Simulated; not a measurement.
# CoCl3Mo2, PBE: a self-consistent calculation at fixed positions

Program: an electronic-structure code (development build), plane waves with its own PAW datasets. The cell is a crystal's, with a point defect. It was generated, and needn't be a real material.

## Input

Lengths are in Å, energies in eV and positions fractional. Keys for the starting density, mixing and convergence are left out.

```yaml
crystal:
  lattice:
    - [0.010106, 3.601443, 0.078893]
    - [3.813418, -1.665051, 5.47107]
    - [3.025595, -0.115486, -5.567244]
  atoms:
    - { symbol: Co, position: [0.991216, 0.99928, 0.996159] }
    - { symbol: Cl, position: [0.681836, 0.311298, 0.979416] }
    - { symbol: Cl, position: [0.077029, 0.183977, 0.420156] }
    - { symbol: Cl, position: [0.870426, 0.806343, 0.571432] }
    - { symbol: Mo, position: [0.265011, 0.462348, 0.308033] }
    - { symbol: Mo, position: [0.750976, 0.502807, 0.713295] }
kpoints:
  mp_grid: { grid: [5, 3, 3], shift: [0.5, 0.0, 0.5] }
magnetization:
  spin_polarized: false
scf:
  occupations: { method: fermi_dirac, width: 0.125 }
  lower_state_search: "off"
hamiltonian:
  pseudopotentials: { kind: paw }
  xc: pbe
basis:
  ecutwfc: 420
```

## Result

- Free energy: -18272.6321 eV per cell, -3045.4387 eV per atom (its zero depends on the PAW datasets)
- Energy extrapolated to zero smearing: -18272.3825 eV per cell
- Valence electrons: 66
- k-points at the start of the run: 23
- Spin: not polarised

Electrons near each atom are the smooth valence density's integral over a sphere (radii in Å: Co 1.39, Cl 1.28, Mo 1.40). The spheres may overlap, only waves up to 11 Å⁻¹ are summed, and the values aren't ionic charges.

| Atom | Electrons |
|---|---|
| Co 1 | 16.20 |
| Cl 2 | 6.27 |
| Cl 3 | 6.31 |
| Cl 4 | 6.21 |
| Mo 5 | 12.46 |
| Mo 6 | 12.27 |

Long-wave Fourier components of the smooth valence density, as its integral over the cell times exp(-iG·r), in electrons:

| h k l | d, Å | Re | Im |
|---|---|---|---|
| 0 1 0 | 5.985 | -5.46 | -7.69 |
| 0 0 1 | 5.657 | 4.18 | 1.32 |
| 0 1 -1 | 5.538 | 23.0 | -3.45 |
| 1 0 0 | 3.472 | 17.3 | 5.52 |
| 1 -1 0 | 3.421 | 20.4 | -1.78 |
| 0 1 1 | 3.415 | 9.14 | -3.71 |
| 0 2 -1 | 3.337 | 9.45 | 0.56 |
| 1 0 -1 | 3.179 | 24.3 | 3.79 |
| 0 1 -2 | 3.166 | 18.3 | -0.42 |
| 1 -1 1 | 3.080 | 20.5 | -5.72 |
| 0 2 0 | 2.992 | 19.6 | 5.58 |
| 0 0 2 | 2.828 | 7.26 | 3.18 |
| 1 1 -1 | 2.820 | 6.23 | -0.91 |
| 1 -1 -1 | 2.796 | -10.4 | -0.90 |

This state isn't known to be the ground state.
